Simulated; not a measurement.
# In2Li2Br4, r2SCAN: a self-consistent calculation at fixed positions

Program: an electronic-structure code (development build), plane waves with its own PAW datasets. The cell is a known structure type with other elements put in, at an estimated volume. It was generated, and needn't be a real material.

## Input

Lengths are in Å, energies in eV and positions fractional. Keys for the starting density, mixing and convergence are left out.

```yaml
crystal:
  lattice:
    - [0.0, 5.382384, 0.0]
    - [5.382384, 0.0, 0.0]
    - [2.691192, 2.691192, -5.746291]
  atoms:
    - { symbol: In, position: [0.0, 0.0, 0.0] }
    - { symbol: In, position: [0.75, 0.25, 0.5] }
    - { symbol: Li, position: [0.5, 0.5, 0.0] }
    - { symbol: Li, position: [0.25, 0.75, 0.5] }
    - { symbol: Br, position: [0.25, 0.25, 0.5] }
    - { symbol: Br, position: [0.0, 0.5, 0.0] }
    - { symbol: Br, position: [0.5, 0.0, 0.0] }
    - { symbol: Br, position: [0.75, 0.75, 0.5] }
kpoints:
  mp_grid: { grid: [4, 4, 3], shift: [0.0, 0.0, 0.0] }
magnetization:
  spin_polarized: false
scf:
  occupations: { method: fermi_dirac }
  lower_state_search: "off"
hamiltonian:
  pseudopotentials: { kind: paw }
  xc: r2scan
basis:
  ecutwfc: 500
```

## Result

- Free energy: -22810.2868 eV per cell, -2851.2858 eV per atom (its zero depends on the PAW datasets)
- Energy extrapolated to zero smearing: -22810.2739 eV per cell
- Valence electrons: 60
- k-points at the start of the run: 17
- Spin: not polarised

Electrons near each atom are the smooth valence density's integral over a sphere (radii in Å: In 1.40, Li 1.40, Br 1.40). The spheres may overlap, only waves up to 11 Å⁻¹ are summed, and the values aren't ionic charges.

| Atom | Electrons |
|---|---|
| In 1 | 11.65 |
| In 2 | 11.65 |
| Li 3 | 2.54 |
| Li 4 | 2.54 |
| Br 5 | 6.26 |
| Br 6 | 6.26 |
| Br 7 | 6.26 |
| Br 8 | 6.26 |

Long-wave Fourier components of the smooth valence density, as its integral over the cell times exp(-iG·r), in electrons:

| h k l | d, Å | Re | Im |
|---|---|---|---|
| 0 1 0 | 4.874 | 8.04 | -8.04 |
| 0 1 1 | 4.874 | 8.04 | 8.04 |
| 1 0 0 | 4.874 | 8.04 | 8.04 |
| 1 0 1 | 4.874 | 8.04 | -8.04 |
| 1 1 0 | 3.173 | 6.91 | 0.00 |
| 1 1 2 | 3.173 | 6.91 | 0.00 |
| 1 -1 1 | 3.173 | 6.91 | 0.00 |
| 1 -1 -1 | 3.173 | 6.91 | 0.00 |
| 0 1 2 | 3.121 | 6.07 | -6.07 |
| 0 1 -1 | 3.121 | 6.07 | 6.07 |
| 1 0 2 | 3.121 | 6.07 | 6.07 |
| 1 0 -1 | 3.121 | 6.07 | -6.07 |
| 0 0 2 | 2.873 | 28.8 | 0.00 |
| 0 2 1 | 2.691 | 26.4 | 0.00 |

This state isn't known to be the ground state.
